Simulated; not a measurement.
# AsB, PBE: a self-consistent calculation at fixed positions

Program: an electronic-structure code (development build), plane waves with its own PAW datasets. The cell is a known structure type with other elements put in, at an estimated volume. It was generated, and needn't be a real material.

## Input

Lengths are in Å, energies in eV and positions fractional. Keys for the starting density, mixing and convergence are left out.

```yaml
crystal:
  lattice:
    - [0.0, 2.447927, 2.447927]
    - [2.447927, 0.0, 2.447927]
    - [2.447927, 2.447927, 0.0]
  atoms:
    - { symbol: As, position: [0.25, 0.25, 0.25] }
    - { symbol: B, position: [0.0, 0.0, 0.0] }
kpoints:
  mp_grid: { grid: [6, 6, 6], shift: [0.0, 0.0, 0.0] }
magnetization:
  spin_polarized: false
scf:
  occupations: { method: fermi_dirac }
  lower_state_search: "off"
hamiltonian:
  pseudopotentials: { kind: paw }
  xc: pbe
basis:
  ecutwfc: 420
```

## Result

- Free energy: -5012.0551 eV per cell, -2506.0276 eV per atom (its zero depends on the PAW datasets)
- Energy extrapolated to zero smearing: -5012.0551 eV per cell
- Valence electrons: 18
- k-points at the start of the run: 16
- Spin: not polarised

Electrons near each atom are the smooth valence density's integral over a sphere (radii in Å: As 1.40, B 1.15). The spheres may overlap, only waves up to 11 Å⁻¹ are summed, and the values aren't ionic charges.

| Atom | Electrons |
|---|---|
| As 1 | 14.42 |
| B 2 | 2.89 |

Long-wave Fourier components of the smooth valence density, as its integral over the cell times exp(-iG·r), in electrons:

| h k l | d, Å | Re | Im |
|---|---|---|---|
| 0 0 1 | 2.827 | 1.30 | -9.65 |
| 0 1 0 | 2.827 | 1.30 | -9.65 |
| 1 0 0 | 2.827 | 1.30 | -9.65 |
| 1 1 1 | 2.827 | 1.30 | 9.65 |
| 0 1 1 | 2.448 | -7.73 | 0.00 |
| 1 0 1 | 2.448 | -7.73 | 0.00 |
| 1 1 0 | 2.448 | -7.73 | 0.00 |
| 0 1 -1 | 1.731 | 6.30 | 0.00 |
| 1 0 -1 | 1.731 | 6.30 | 0.00 |
| 1 1 2 | 1.731 | 6.30 | 0.00 |
| 1 2 1 | 1.731 | 6.30 | 0.00 |
| 1 -1 0 | 1.731 | 6.30 | 0.00 |
| 2 1 1 | 1.731 | 6.30 | 0.00 |
| 0 1 2 | 1.476 | -0.03 | 4.92 |

This state isn't known to be the ground state.
